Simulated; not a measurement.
# As4Pb2Ag4, PBEsol: a self-consistent calculation at fixed positions

Program: an electronic-structure code (development build), plane waves with its own PAW datasets. The cell is a known structure type with other elements put in, then strained and with its atoms displaced. It was generated, and needn't be a real material.

## Input

Lengths are in Å, energies in eV and positions fractional. Keys for the starting density, mixing and convergence are left out.

```yaml
crystal:
  lattice:
    - [3.425931, 5.193418, 3.882215]
    - [6.808674, 0.250412, 0.128681]
    - [-3.067299, 4.745346, -3.596953]
  atoms:
    - { symbol: As, position: [0.607185, 0.872905, 0.753123] }
    - { symbol: As, position: [0.246633, 0.638242, 0.124294] }
    - { symbol: As, position: [0.365048, 0.147925, 0.270582] }
    - { symbol: As, position: [0.768187, 0.35923, 0.875477] }
    - { symbol: Pb, position: [0.391663, 0.749259, 0.87007] }
    - { symbol: Pb, position: [0.611816, 0.254397, 0.108928] }
    - { symbol: Ag, position: [0.492709, 0.000718, 0.493161] }
    - { symbol: Ag, position: [0.986831, 0.500324, 0.009863] }
    - { symbol: Ag, position: [0.018215, 0.478908, 0.477073] }
    - { symbol: Ag, position: [0.000798, 0.991245, 0.488474] }
kpoints:
  mp_grid: { grid: [3, 4, 3], shift: [0.0, 0.5, 0.5] }
magnetization:
  spin_polarized: false
scf:
  occupations: { method: fermi_dirac, width: 0.0262 }
  lower_state_search: "off"
hamiltonian:
  pseudopotentials: { kind: paw }
  xc: pbesol
basis:
  ecutwfc: 420
```

## Result

- Free energy: -72843.5899 eV per cell, -7284.3590 eV per atom (its zero depends on the PAW datasets)
- Energy extrapolated to zero smearing: -72843.5849 eV per cell
- Valence electrons: 164
- k-points at the start of the run: 18
- Spin: not polarised

Electrons near each atom are the smooth valence density's integral over a sphere (radii in Å: As 1.40, Pb 1.40, Ag 1.40). The spheres may overlap, only waves up to 11 Å⁻¹ are summed, and the values aren't ionic charges.

| Atom | Electrons |
|---|---|
| As 1 | 14.43 |
| As 2 | 14.32 |
| As 3 | 14.71 |
| As 4 | 14.44 |
| Pb 5 | 12.25 |
| Pb 6 | 12.25 |
| Ag 7 | 18.47 |
| Ag 8 | 18.18 |
| Ag 9 | 18.15 |
| Ag 10 | 18.16 |

Long-wave Fourier components of the smooth valence density, as its integral over the cell times exp(-iG·r), in electrons:

| h k l | d, Å | Re | Im |
|---|---|---|---|
| 1 0 0 | 6.065 | -1.62 | -2.98 |
| 1 1 0 | 5.809 | -25.9 | -3.17 |
| 0 0 1 | 5.750 | 0.65 | -4.16 |
| 0 1 -1 | 5.418 | -25.3 | -1.28 |
| 0 1 0 | 5.056 | -0.04 | -2.53 |
| 1 0 1 | 4.954 | -35.9 | 0.63 |
| 1 1 -1 | 4.922 | -1.42 | -4.04 |
| 1 0 -1 | 3.673 | 15.7 | 10.1 |
| 2 1 0 | 3.663 | 17.0 | 2.04 |
| 1 1 1 | 3.569 | 42.8 | 1.18 |
| 1 -1 1 | 3.509 | -42.7 | -3.29 |
| 1 2 -1 | 3.397 | -17.7 | -0.36 |
| 0 1 -2 | 3.342 | -15.7 | -5.75 |
| 2 1 -1 | 3.118 | -28.0 | -9.56 |

This state isn't known to be the ground state.
